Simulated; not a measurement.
# Co2Cu4O6, r2SCAN: a self-consistent calculation at fixed positions

Program: an electronic-structure code (development build), plane waves with its own PAW datasets. The cell matches entry 2002500 of the Crystallography Open Database, at 1.048 times its volume per atom.

## Input

Lengths are in Å, energies in eV and positions fractional. Keys for the starting density, mixing and convergence are left out.

```yaml
crystal:
  lattice:
    - [9.55665458, 0.0, 0.0]
    - [0.0, 4.04277418, 0.0]
    - [0.0, 0.0, 3.24835854]
  atoms:
    - { symbol: Co, position: [0.25, 0.25, 0.3432] }
    - { symbol: Co, position: [0.75, 0.75, 0.6568] }
    - { symbol: Cu, position: [0.0843, 0.75, 0.8067] }
    - { symbol: Cu, position: [0.4157, 0.75, 0.8067] }
    - { symbol: Cu, position: [0.5843, 0.25, 0.1933] }
    - { symbol: Cu, position: [0.9157, 0.25, 0.1933] }
    - { symbol: O, position: [0.25, 0.75, 0.437] }
    - { symbol: O, position: [0.75, 0.25, 0.563] }
    - { symbol: O, position: [0.09, 0.25, 0.866] }
    - { symbol: O, position: [0.41, 0.25, 0.866] }
    - { symbol: O, position: [0.59, 0.75, 0.134] }
    - { symbol: O, position: [0.91, 0.75, 0.134] }
kpoints:
  mp_grid: { grid: [2, 5, 6], shift: [0.0, 0.0, 0.5] }
magnetization:
  spin_polarized: false
scf:
  occupations: { method: fermi_dirac }
  lower_state_search: "off"
hamiltonian:
  pseudopotentials: { kind: paw }
  xc: r2scan
basis:
  ecutwfc: 500
```

## Result

- Free energy: -40191.0317 eV per cell, -3349.2526 eV per atom (its zero depends on the PAW datasets)
- Energy extrapolated to zero smearing: -40190.8965 eV per cell
- Valence electrons: 146
- k-points at the start of the run: 18
- Spin: not polarised

Electrons near each atom are the smooth valence density's integral over a sphere (radii in Å: Co 1.39, Cu 1.40, O 0.95). The spheres may overlap, only waves up to 11 Å⁻¹ are summed, and the values aren't ionic charges.

| Atom | Electrons |
|---|---|
| Co 1 | 16.37 |
| Co 2 | 16.37 |
| Cu 3 | 18.81 |
| Cu 4 | 18.81 |
| Cu 5 | 18.81 |
| Cu 6 | 18.81 |
| O 7 | 5.67 |
| O 8 | 5.67 |
| O 9 | 5.64 |
| O 10 | 5.64 |
| O 11 | 5.64 |
| O 12 | 5.64 |

Long-wave Fourier components of the smooth valence density, as its integral over the cell times exp(-iG·r), in electrons:

| h k l | d, Å | Re | Im |
|---|---|---|---|
| 2 0 0 | 4.778 | 1.80 | 0.00 |
| 1 1 0 | 3.723 | 3.78 | 0.00 |
| 1 -1 0 | 3.723 | -3.78 | 0.00 |
| 0 0 1 | 3.248 | 10.4 | 0.00 |
| 1 0 1 | 3.075 | 10.4 | 0.00 |
| 1 0 -1 | 3.075 | -10.4 | 0.00 |
| 2 0 1 | 2.686 | 34.5 | 0.00 |
| 2 0 -1 | 2.686 | 34.5 | 0.00 |
| 0 1 1 | 2.532 | -54.4 | 0.00 |
| 0 1 -1 | 2.532 | 54.4 | 0.00 |
| 3 1 0 | 2.502 | 52.6 | 0.00 |
| 3 -1 0 | 2.502 | -52.6 | 0.00 |
| 1 1 1 | 2.448 | 9.15 | 0.00 |
| 1 1 -1 | 2.448 | 9.15 | 0.00 |

This state isn't known to be the ground state.
